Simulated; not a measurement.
# KNi2In9, r2SCAN: a self-consistent calculation at fixed positions

Program: an electronic-structure code (development build), plane waves with its own PAW datasets. The cell is strained, with displaced atoms. It was generated, and needn't be a real material.

## Input

Lengths are in Å, energies in eV and positions fractional. Keys for the starting density, mixing and convergence are left out.

```yaml
crystal:
  lattice:
    - [4.457167, 7.632508, -0.044679]
    - [-4.261207, 7.51937, -0.04082]
    - [-0.00186, -0.023796, 4.162684]
  atoms:
    - { symbol: K, position: [0.977413, 0.00556, 0.932213] }
    - { symbol: Ni, position: [0.365304, 0.317921, 0.95999] }
    - { symbol: Ni, position: [0.650912, 0.676683, 0.967756] }
    - { symbol: In, position: [0.201208, 0.202708, 0.491374] }
    - { symbol: In, position: [0.779118, 0.451042, 0.470564] }
    - { symbol: In, position: [0.575253, 0.204005, 0.495485] }
    - { symbol: In, position: [0.791263, 0.791355, 0.512038] }
    - { symbol: In, position: [0.197494, 0.597341, 0.509859] }
    - { symbol: In, position: [0.392078, 0.796047, 0.433183] }
    - { symbol: In, position: [0.994918, 0.511023, 0.987398] }
    - { symbol: In, position: [0.505015, 0.518488, 0.967175] }
    - { symbol: In, position: [0.512888, 0.995454, 0.015047] }
kpoints:
  mp_grid: { grid: [3, 3, 4], shift: [0.0, 0.5, 0.0] }
magnetization:
  spin_polarized: false
scf:
  occupations: { method: gaussian, width: 0.0142 }
  lower_state_search: "off"
hamiltonian:
  pseudopotentials: { kind: paw }
  xc: r2scan
basis:
  ecutwfc: 500
```

## Result

- Free energy: -63740.6023 eV per cell, -5311.7169 eV per atom (its zero depends on the PAW datasets)
- Energy extrapolated to zero smearing: -63740.6020 eV per cell
- Valence electrons: 162
- k-points at the start of the run: 19
- Spin: not polarised

Electrons near each atom are the smooth valence density's integral over a sphere (radii in Å: K 1.40, Ni 1.38, In 1.40). The spheres may overlap, only waves up to 11 Å⁻¹ are summed, and the values aren't ionic charges.

| Atom | Electrons |
|---|---|
| K 1 | 7.84 |
| Ni 2 | 17.74 |
| Ni 3 | 18.00 |
| In 4 | 11.42 |
| In 5 | 11.55 |
| In 6 | 11.53 |
| In 7 | 11.54 |
| In 8 | 11.47 |
| In 9 | 11.50 |
| In 10 | 11.55 |
| In 11 | 11.69 |
| In 12 | 11.69 |

Long-wave Fourier components of the smooth valence density, as its integral over the cell times exp(-iG·r), in electrons:

| h k l | d, Å | Re | Im |
|---|---|---|---|
| 1 0 0 | 7.641 | -32.4 | 2.50 |
| 1 1 0 | 7.574 | -27.5 | 0.17 |
| 0 1 0 | 7.471 | -26.1 | 5.25 |
| 2 1 0 | 4.419 | 17.5 | -4.61 |
| 1 -1 0 | 4.358 | 19.4 | -4.34 |
| 1 2 0 | 4.321 | 21.5 | 5.49 |
| 0 0 1 | 4.162 | 8.01 | 6.29 |
| 2 0 0 | 3.820 | 2.42 | -0.63 |
| 2 2 0 | 3.787 | -9.61 | -1.54 |
| 0 2 0 | 3.736 | -6.44 | -7.62 |
| 1 1 -1 | 3.665 | -3.26 | 0.18 |
| 1 0 -1 | 3.665 | -15.6 | 2.98 |
| 1 0 1 | 3.646 | -17.8 | 4.61 |
| 0 1 -1 | 3.644 | -11.7 | 3.56 |

This state isn't known to be the ground state.
